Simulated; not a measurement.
# F4Mn2, PBE: a self-consistent calculation at fixed positions

Program: an electronic-structure code (development build), plane waves with its own PAW datasets. The cell is a known structure type with other elements put in, at an estimated volume. It was generated, and needn't be a real material.

## Input

Lengths are in Å, energies in eV and positions fractional. Keys for the starting density, mixing and convergence are left out.

```yaml
crystal:
  lattice:
    - [4.502836, 0.0, 0.0]
    - [0.0, 4.502836, 0.0]
    - [0.0, 0.0, 2.975572]
  atoms:
    - { symbol: F, position: [0.3018, 0.3018, 0.0] }
    - { symbol: F, position: [0.1982, 0.8018, 0.5] }
    - { symbol: F, position: [0.6982, 0.6982, 0.0] }
    - { symbol: F, position: [0.8018, 0.1982, 0.5] }
    - { symbol: Mn, position: [0.0, 0.0, 0.0] }
    - { symbol: Mn, position: [0.5, 0.5, 0.5] }
kpoints:
  mp_grid: { grid: [4, 4, 6], shift: [0.0, 0.0, 0.0] }
magnetization:
  spin_polarized: false
scf:
  occupations: { method: fermi_dirac, width: 0.0233 }
  lower_state_search: "off"
hamiltonian:
  pseudopotentials: { kind: paw }
  xc: pbe
basis:
  ecutwfc: 420
```

## Result

- Free energy: -11028.7175 eV per cell, -1838.1196 eV per atom (its zero depends on the PAW datasets)
- Energy extrapolated to zero smearing: -11028.7034 eV per cell
- Valence electrons: 58
- k-points at the start of the run: 24
- Spin: not polarised

Electrons near each atom are the smooth valence density's integral over a sphere (radii in Å: F 0.96, Mn 1.40). The spheres may overlap, only waves up to 11 Å⁻¹ are summed, and the values aren't ionic charges.

| Atom | Electrons |
|---|---|
| F 1 | 6.79 |
| F 2 | 6.79 |
| F 3 | 6.79 |
| F 4 | 6.79 |
| Mn 5 | 15.38 |
| Mn 6 | 15.38 |

Long-wave Fourier components of the smooth valence density, as its integral over the cell times exp(-iG·r), in electrons:

| h k l | d, Å | Re | Im |
|---|---|---|---|
| 1 1 0 | 3.184 | 23.7 | 0.00 |
| 1 -1 0 | 3.184 | 23.7 | 0.00 |
| 0 1 1 | 2.482 | 12.2 | 0.00 |
| 0 1 -1 | 2.482 | 12.2 | 0.00 |
| 1 0 1 | 2.482 | 12.2 | 0.00 |
| 1 0 -1 | 2.482 | 12.2 | 0.00 |
| 0 2 0 | 2.251 | 2.84 | 0.00 |
| 2 0 0 | 2.251 | 2.84 | 0.00 |
| 1 1 1 | 2.174 | -15.5 | 0.00 |
| 1 1 -1 | 2.174 | -15.5 | 0.00 |
| 1 -1 1 | 2.174 | 15.5 | 0.00 |
| 1 -1 -1 | 2.174 | 15.5 | 0.00 |
| 1 2 0 | 2.014 | 9.19 | 0.00 |
| 1 -2 0 | 2.014 | -9.19 | 0.00 |

This state isn't known to be the ground state.
